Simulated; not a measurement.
# Na2W2, a composed functional: a self-consistent calculation at fixed positions

Program: an electronic-structure code (development build), plane waves with its own PAW datasets. The cell is a crystal's, with a point defect. It was generated, and needn't be a real material.

## Input

Lengths are in Å, energies in eV and positions fractional. Keys for the starting density, mixing and convergence are left out.

```yaml
crystal:
  lattice:
    - [-2.78411, 0.016665, 2.680182]
    - [2.732647, 0.01968, 2.628719]
    - [0.003016, 5.350266, 0.036345]
  atoms:
    - { symbol: Na, position: [0.016382, 0.994077, 0.011743] }
    - { symbol: W, position: [0.479592, 0.51004, 0.503732] }
    - { symbol: Na, position: [0.991953, 0.022812, 0.506804] }
    - { symbol: W, position: [0.502682, 0.502272, 0.992576] }
kpoints:
  mp_grid: { grid: [3, 3, 2], shift: [0, 0, 0] }
magnetization:
  spin_polarized: false
scf:
  occupations: { method: fermi_dirac }
hamiltonian:
  pseudopotentials: { kind: paw }
  xc:
    exchange: pbe
    correlation: pbe
    exx: { coeff: 0.312, omega: 0.31 }
basis:
  ecutwfc: 420
```

## Result

The hybrid ran on the mesh above. Its free energy and density were then corrected to a 5×5×4 mesh, by adding the change that a PBE run showed between the two meshes.

- Free energy: -23734.3916 eV per cell, -5933.5979 eV per atom (its zero depends on the PAW datasets)
- Valence electrons: 46
- k-points at the start of the run: 10
- Spin: not polarised

Electrons near each atom are the smooth valence density's integral over a sphere (radii in Å: Na 1.40, W 1.40). The spheres may overlap, only waves up to 11 Å⁻¹ are summed, and the values aren't ionic charges.

| Atom | Electrons |
|---|---|
| Na 1 | 8.72 |
| W 2 | 12.18 |
| Na 3 | 8.72 |
| W 4 | 12.18 |

Long-wave Fourier components of the smooth valence density, as its integral over the cell times exp(-iG·r), in electrons:

| h k l | d, Å | Re | Im |
|---|---|---|---|
| 0 0 1 | 5.350 | -0.02 | 0.56 |
| 1 0 0 | 3.862 | -3.84 | -1.41 |
| 0 1 0 | 3.789 | -3.81 | -0.06 |
| 1 0 1 | 3.145 | -0.14 | -0.71 |
| 1 0 -1 | 3.118 | -0.05 | 0.78 |
| 0 1 1 | 3.108 | 0.09 | 0.09 |
| 0 1 -1 | 3.076 | 0.00 | 1.59 |
| 1 -1 0 | 2.758 | 25.5 | 1.57 |
| 0 0 2 | 2.675 | 24.7 | -1.18 |
| 1 1 0 | 2.654 | 24.9 | -0.77 |
| 1 -1 -1 | 2.453 | 0.28 | -3.26 |
| 1 -1 1 | 2.450 | 0.01 | -2.83 |
| 1 1 1 | 2.390 | 0.00 | -0.14 |
| 1 1 -1 | 2.365 | 0.01 | -0.54 |

This state isn't known to be the ground state.
